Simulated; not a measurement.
# NH3, r2SCAN: a self-consistent calculation at fixed positions

Program: an electronic-structure code (development build), plane waves with its own PAW datasets. The system is an isolated atom, molecule or cluster in a periodic box.

## Input

Lengths are in Å, energies in eV and positions fractional. Keys for the starting density, mixing and convergence are left out.

```yaml
crystal:
  lattice:
    - [12.569965, 0.0, 0.0]
    - [0.0, 12.434941, 0.0]
    - [0.0, 0.0, 11.884029]
  atoms:
    - { symbol: "N", position: [0.518319232, 0.475362137, 0.532405765] }
    - { symbol: H, position: [0.55895873, 0.445830257, 0.466497771] }
    - { symbol: H, position: [0.44104127, 0.479330227, 0.502312412] }
    - { symbol: H, position: [0.542077017, 0.554169743, 0.533502229] }
kpoints:
  mp_grid: { grid: [1, 1, 1], shift: [0.0, 0.0, 0.0] }
magnetization:
  spin_polarized: false
scf:
  occupations: { method: fixed }
  lower_state_search: "off"
hamiltonian:
  pseudopotentials: { kind: paw }
  xc: r2scan
basis:
  ecutwfc: 500
```

## Result

- Free energy: -433.6256 eV per cell, -108.4064 eV per atom (its zero depends on the PAW datasets)
- Valence electrons: 8
- k-points at the start of the run: 1
- Spin: not polarised

Electrons near each atom are the smooth valence density's integral over a sphere (radii in Å: N 1.02, H 0.66). The spheres may overlap, only waves up to 11 Å⁻¹ are summed, and the values aren't ionic charges.

| Atom | Electrons |
|---|---|
| N 1 | 5.44 |
| H 2 | 0.99 |
| H 3 | 0.93 |
| H 4 | 0.96 |

Long-wave Fourier components of the smooth valence density, as its integral over the cell times exp(-iG·r), in electrons:

| h k l | d, Å | Re | Im |
|---|---|---|---|
| 1 0 0 | 12.570 | -7.64 | 0.83 |
| 0 1 0 | 12.435 | -7.63 | -0.96 |
| 0 0 1 | 11.884 | -7.60 | 1.14 |
| 1 1 0 | 8.840 | 7.37 | 0.13 |
| 1 -1 0 | 8.840 | 7.19 | -1.69 |
| 1 0 1 | 8.636 | 7.14 | -1.89 |
| 1 0 -1 | 8.636 | 7.36 | 0.32 |
| 0 1 1 | 8.591 | 7.35 | -0.19 |
| 0 1 -1 | 8.591 | 7.14 | 2.00 |
| 1 1 1 | 7.093 | -6.99 | 0.92 |
| 1 1 -1 | 7.093 | -7.02 | -1.18 |
| 1 -1 1 | 7.093 | -6.63 | 2.66 |
| 1 -1 -1 | 7.093 | -7.04 | 0.53 |
| 2 0 0 | 6.285 | 6.64 | -1.52 |

This state isn't known to be the ground state.
